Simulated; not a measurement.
# Na2Cr2S4, r2SCAN: a self-consistent calculation at fixed positions

Program: an electronic-structure code (development build), plane waves with its own PAW datasets. The cell matches entry 9012109 of the Crystallography Open Database, at 1.031 times its volume per atom.

## Input

Lengths are in Å, energies in eV and positions fractional. Keys for the starting density, mixing and convergence are left out.

```yaml
crystal:
  lattice:
    - [1.79550449, -1.03662803, 13.12850011]
    - [-1.79550449, 1.03663814, 6.56425006]
    - [1.79550449, 3.1099043, 0.0]
  atoms:
    - { symbol: Na, position: [0.0, 0.5, 0.5] }
    - { symbol: Na, position: [0.5, 0.5, 0.0] }
    - { symbol: Cr, position: [0.0, 0.0, 0.0] }
    - { symbol: Cr, position: [0.5, 0.0, 0.5] }
    - { symbol: S, position: [0.2662, 0.2662, 0.0] }
    - { symbol: S, position: [0.7662, 0.2662, 0.5] }
    - { symbol: S, position: [0.2338, 0.7338, 0.5] }
    - { symbol: S, position: [0.7338, 0.7338, 0.0] }
kpoints:
  mp_grid: { grid: [3, 6, 5], shift: [0.5, 0.5, 0.0] }
magnetization:
  spin_polarized: true
scf:
  occupations: { method: fermi_dirac, width: 0.0524 }
hamiltonian:
  pseudopotentials: { kind: paw }
  xc: r2scan
basis:
  ecutwfc: 500
```

## Result

- Free energy: -13376.0350 eV per cell, -1672.0044 eV per atom (its zero depends on the PAW datasets)
- Energy extrapolated to zero smearing: -13376.0350 eV per cell
- Valence electrons: 70
- k-points at the start of the run: 27
- Spin: collinear
- Total spin moment of the cell: about 6.0 μB

Electrons near each atom are the smooth valence density's integral over a sphere (radii in Å: Na 1.40, Cr 1.40, S 1.32). The spheres may overlap, only waves up to 11 Å⁻¹ are summed, and the values aren't ionic charges. The spin moments are the program's own, from other spheres that don't overlap.

| Atom | Electrons | Spin moment, μB |
|---|---|---|
| Na 1 | 8.29 | 0.00 |
| Na 2 | 8.29 | 0.00 |
| Cr 3 | 13.21 | 2.85 |
| Cr 4 | 13.21 | 2.85 |
| S 5 | 5.44 | -0.07 |
| S 6 | 5.44 | -0.07 |
| S 7 | 5.44 | -0.07 |
| S 8 | 5.44 | -0.07 |

Long-wave Fourier components of the smooth valence density, as its integral over the cell times exp(-iG·r), in electrons:

| h k l | d, Å | Re | Im |
|---|---|---|---|
| 2 1 0 | 6.564 | 15.0 | 0.00 |
| 4 2 0 | 3.282 | 23.3 | 0.00 |
| 0 1 0 | 3.072 | 4.36 | 0.00 |
| 1 0 1 | 3.072 | 4.36 | 0.00 |
| 1 0 -1 | 3.072 | 4.36 | 0.00 |
| 1 1 1 | 2.966 | 21.5 | 0.00 |
| 1 1 -1 | 2.966 | 21.5 | 0.00 |
| 2 0 0 | 2.966 | 21.5 | 0.00 |
| 2 2 0 | 2.629 | 37.0 | 0.00 |
| 3 1 1 | 2.629 | 37.0 | 0.00 |
| 3 1 -1 | 2.629 | 37.0 | 0.00 |
| 3 2 1 | 2.441 | 0.64 | 0.00 |
| 3 2 -1 | 2.441 | 0.64 | 0.00 |
| 4 1 0 | 2.441 | 0.64 | 0.00 |

This state isn't known to be the ground state.
